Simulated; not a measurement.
# Ni8Si2Y2, PBE: a self-consistent calculation at fixed positions

Program: an electronic-structure code (development build), plane waves with its own PAW datasets. The cell is a known structure type with other elements put in, then strained and with its atoms displaced. It was generated, and needn't be a real material.

## Input

Lengths are in Å, energies in eV and positions fractional. Keys for the starting density, mixing and convergence are left out.

```yaml
crystal:
  lattice:
    - [2.405542, 4.168911, -0.004716]
    - [-2.406542, 4.169489, -0.001758]
    - [-0.004566, -0.005769, 7.429315]
  atoms:
    - { symbol: Ni, position: [0.307142, 0.342997, 0.000847] }
    - { symbol: Ni, position: [0.645025, 0.680108, 0.977843] }
    - { symbol: Si, position: [0.262529, 0.389811, 0.512368] }
    - { symbol: Si, position: [0.660988, 0.704482, 0.525259] }
    - { symbol: "Y", position: [0.044744, 0.978584, 0.002718] }
    - { symbol: Ni, position: [0.547477, 0.450634, 0.273528] }
    - { symbol: Ni, position: [0.486252, 0.964086, 0.291355] }
    - { symbol: Ni, position: [0.046205, 0.521518, 0.30675] }
    - { symbol: Ni, position: [0.000295, 0.485149, 0.716159] }
    - { symbol: Ni, position: [0.518441, 0.970546, 0.730688] }
    - { symbol: Ni, position: [0.563211, 0.506545, 0.726958] }
    - { symbol: "Y", position: [0.96402, 0.997902, 0.499135] }
kpoints:
  mp_grid: { grid: [4, 4, 3], shift: [0.0, 0.0, 0.5] }
magnetization:
  spin_polarized: false
scf:
  occupations: { method: fermi_dirac }
  lower_state_search: "off"
hamiltonian:
  pseudopotentials: { kind: paw }
  xc: pbe
basis:
  ecutwfc: 420
```

## Result

- Free energy: -55684.3371 eV per cell, -4640.3614 eV per atom (its zero depends on the PAW datasets)
- Energy extrapolated to zero smearing: -55684.2173 eV per cell
- Valence electrons: 174
- k-points at the start of the run: 26
- Spin: not polarised

Electrons near each atom are the smooth valence density's integral over a sphere (radii in Å: Ni 1.38, Si 1.40, Y 1.40). The spheres may overlap, only waves up to 11 Å⁻¹ are summed, and the values aren't ionic charges.

| Atom | Electrons |
|---|---|
| Ni 1 | 17.78 |
| Ni 2 | 18.08 |
| Si 3 | 6.03 |
| Si 4 | 5.91 |
| Y 5 | 9.08 |
| Ni 6 | 18.07 |
| Ni 7 | 18.23 |
| Ni 8 | 18.64 |
| Ni 9 | 19.00 |
| Ni 10 | 18.73 |
| Ni 11 | 18.83 |
| Y 12 | 9.40 |

Long-wave Fourier components of the smooth valence density, as its integral over the cell times exp(-iG·r), in electrons:

| h k l | d, Å | Re | Im |
|---|---|---|---|
| 0 0 1 | 7.429 | 6.47 | 3.98 |
| 1 1 0 | 4.169 | -34.7 | -7.64 |
| 0 1 0 | 4.168 | -33.6 | 5.76 |
| 1 0 0 | 4.167 | -31.7 | 3.57 |
| 0 0 2 | 3.715 | -34.7 | 10.4 |
| 1 1 -1 | 3.638 | -16.1 | 2.11 |
| 1 0 -1 | 3.638 | -1.69 | -4.94 |
| 0 1 1 | 3.636 | -9.15 | -1.91 |
| 0 1 -1 | 3.635 | -2.21 | 2.11 |
| 1 1 1 | 3.633 | 8.10 | -8.88 |
| 1 0 1 | 3.632 | -21.8 | -5.33 |
| 1 1 -2 | 2.776 | 16.2 | 12.9 |
| 1 0 -2 | 2.776 | 21.8 | -6.08 |
| 0 1 2 | 2.774 | 14.2 | -1.49 |

This state isn't known to be the ground state.
